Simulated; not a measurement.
# Ge2CaAg2, r2SCAN: a self-consistent calculation at fixed positions

Program: an electronic-structure code (development build), plane waves with its own PAW datasets. The cell is a known structure type with other elements put in, at an estimated volume. It was generated, and needn't be a real material.

## Input

Lengths are in Å, energies in eV and positions fractional. Keys for the starting density, mixing and convergence are left out.

```yaml
crystal:
  lattice:
    - [0.0, 4.387194, 0.0]
    - [4.387194, 0.0, 0.0]
    - [2.193597, 2.193597, -5.653332]
  atoms:
    - { symbol: Ge, position: [0.386, 0.386, 0.228] }
    - { symbol: Ge, position: [0.614, 0.614, 0.772] }
    - { symbol: Ca, position: [0.0, 0.0, 0.0] }
    - { symbol: Ag, position: [0.75, 0.25, 0.5] }
    - { symbol: Ag, position: [0.25, 0.75, 0.5] }
kpoints:
  mp_grid: { grid: [5, 5, 3], shift: [0.5, 0.5, 0.0] }
magnetization:
  spin_polarized: false
scf:
  occupations: { method: fermi_dirac, width: 0.1434 }
  lower_state_search: "off"
hamiltonian:
  pseudopotentials: { kind: paw }
  xc: r2scan
basis:
  ecutwfc: 500
```

## Result

- Free energy: -25636.8950 eV per cell, -5127.3790 eV per atom (its zero depends on the PAW datasets)
- Energy extrapolated to zero smearing: -25636.8372 eV per cell
- Valence electrons: 76
- k-points at the start of the run: 24
- Spin: not polarised

Electrons near each atom are the smooth valence density's integral over a sphere (radii in Å: Ge 1.40, Ca 1.40, Ag 1.40). The spheres may overlap, only waves up to 11 Å⁻¹ are summed, and the values aren't ionic charges.

| Atom | Electrons |
|---|---|
| Ge 1 | 12.96 |
| Ge 2 | 12.96 |
| Ca 3 | 8.32 |
| Ag 4 | 18.14 |
| Ag 5 | 18.14 |

Long-wave Fourier components of the smooth valence density, as its integral over the cell times exp(-iG·r), in electrons:

| h k l | d, Å | Re | Im |
|---|---|---|---|
| 0 0 1 | 5.653 | -22.0 | 0.00 |
| 0 1 0 | 4.090 | -10.1 | 0.00 |
| 0 1 1 | 4.090 | -10.1 | 0.00 |
| 1 0 0 | 4.090 | -10.1 | 0.00 |
| 1 0 1 | 4.090 | -10.1 | 0.00 |
| 1 1 1 | 3.102 | -0.56 | 0.00 |
| 1 -1 0 | 3.102 | -0.55 | 0.00 |
| 0 1 2 | 2.859 | 15.6 | 0.00 |
| 0 1 -1 | 2.859 | 15.6 | 0.00 |
| 1 0 2 | 2.859 | 15.6 | 0.00 |
| 1 0 -1 | 2.859 | 15.6 | 0.00 |
| 0 0 2 | 2.827 | 11.4 | 0.00 |
| 1 1 0 | 2.720 | 31.0 | 0.00 |
| 1 1 2 | 2.720 | 31.0 | 0.00 |

This state isn't known to be the ground state.
